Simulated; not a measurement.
# SbBiYb2Pd2, r2SCAN +U: a self-consistent calculation at fixed positions

Program: an electronic-structure code (development build), plane waves with its own PAW datasets. The cell is a crystal's, with a point defect. It was generated, and needn't be a real material.

## Input

Lengths are in Å, energies in eV and positions fractional. Keys for the starting density, mixing and convergence are left out.

```yaml
crystal:
  lattice:
    - [-3.252731, -0.035281, 3.289647]
    - [3.215833, -0.065726, 3.25275]
    - [-0.030445, 6.545287, -0.101008]
  atoms:
    - { symbol: Sb, position: [0.963492, 0.964338, 0.456936] }
    - { symbol: Bi, position: [0.480374, 0.586485, 0.98528] }
    - { symbol: Yb, position: [0.978137, 0.00614, 0.001355] }
    - { symbol: Yb, position: [0.508805, 0.541451, 0.480061] }
    - { symbol: Pd, position: [0.990158, 0.470747, 0.265126] }
    - { symbol: Pd, position: [0.526407, 0.990763, 0.765524] }
kpoints:
  mp_grid: { grid: [4, 4, 3], shift: [0.0, 0.5, 0.5] }
magnetization:
  spin_polarized: false
scf:
  occupations: { method: methfessel_paxton, width: 0.1166 }
hamiltonian:
  pseudopotentials: { kind: paw }
  xc: r2scan
  hubbard:
    projectors: all-electron-ortho-atomic
    sites:
      - { species: Pd, l: d, u: 2.29, j: 0.43 }
      - { species: Yb, l: f, u: 3.5, j: 0.51 }
basis:
  ecutwfc: 500
```

## Result

- Free energy: -60495.1053 eV per cell, -10082.5175 eV per atom (its zero depends on the PAW datasets)
- Energy extrapolated to zero smearing: -60495.1071 eV per cell
- Valence electrons: 114
- k-points at the start of the run: 24
- Spin: not polarised

Electrons near each atom are the smooth valence density's integral over a sphere (radii in Å: Sb 1.40, Bi 1.40, Yb 1.40, Pd 1.40). The spheres may overlap, only waves up to 11 Å⁻¹ are summed, and the values aren't ionic charges.

| Atom | Electrons |
|---|---|
| Sb 1 | 13.30 |
| Bi 2 | 13.13 |
| Yb 3 | 22.26 |
| Yb 4 | 22.22 |
| Pd 5 | 17.65 |
| Pd 6 | 17.66 |

Eigenvalues of the Hubbard occupation matrices (for one spin):

- Yb 3 4f: 0.96 0.97 0.99 0.99 0.99 1.00 1.00
- Yb 4 4f: 0.96 0.98 0.98 0.99 0.99 1.00 1.00
- Pd 5 4d: 0.93 0.94 0.94 0.95 0.95
- Pd 6 4d: 0.93 0.94 0.94 0.95 0.96

Long-wave Fourier components of the smooth valence density, as its integral over the cell times exp(-iG·r), in electrons:

| h k l | d, Å | Re | Im |
|---|---|---|---|
| 0 0 1 | 6.543 | 0.32 | -5.26 |
| 1 0 0 | 4.625 | 0.36 | 8.54 |
| 0 1 0 | 4.572 | 2.75 | 10.9 |
| 1 0 -1 | 3.804 | 15.0 | 26.7 |
| 0 1 -1 | 3.799 | 23.3 | -27.9 |
| 1 0 1 | 3.751 | 14.0 | -30.2 |
| 0 1 1 | 3.699 | 18.0 | 22.8 |
| 0 0 2 | 3.271 | 26.2 | 15.3 |
| 1 1 0 | 3.270 | 25.5 | -4.72 |
| 1 -1 0 | 3.234 | 25.5 | 16.1 |
| 1 1 -1 | 2.962 | 3.62 | 4.07 |
| 1 -1 1 | 2.910 | -3.34 | 0.62 |
| 1 1 1 | 2.889 | -3.03 | -3.49 |
| 1 -1 -1 | 2.888 | -0.97 | 7.95 |

This state isn't known to be the ground state.
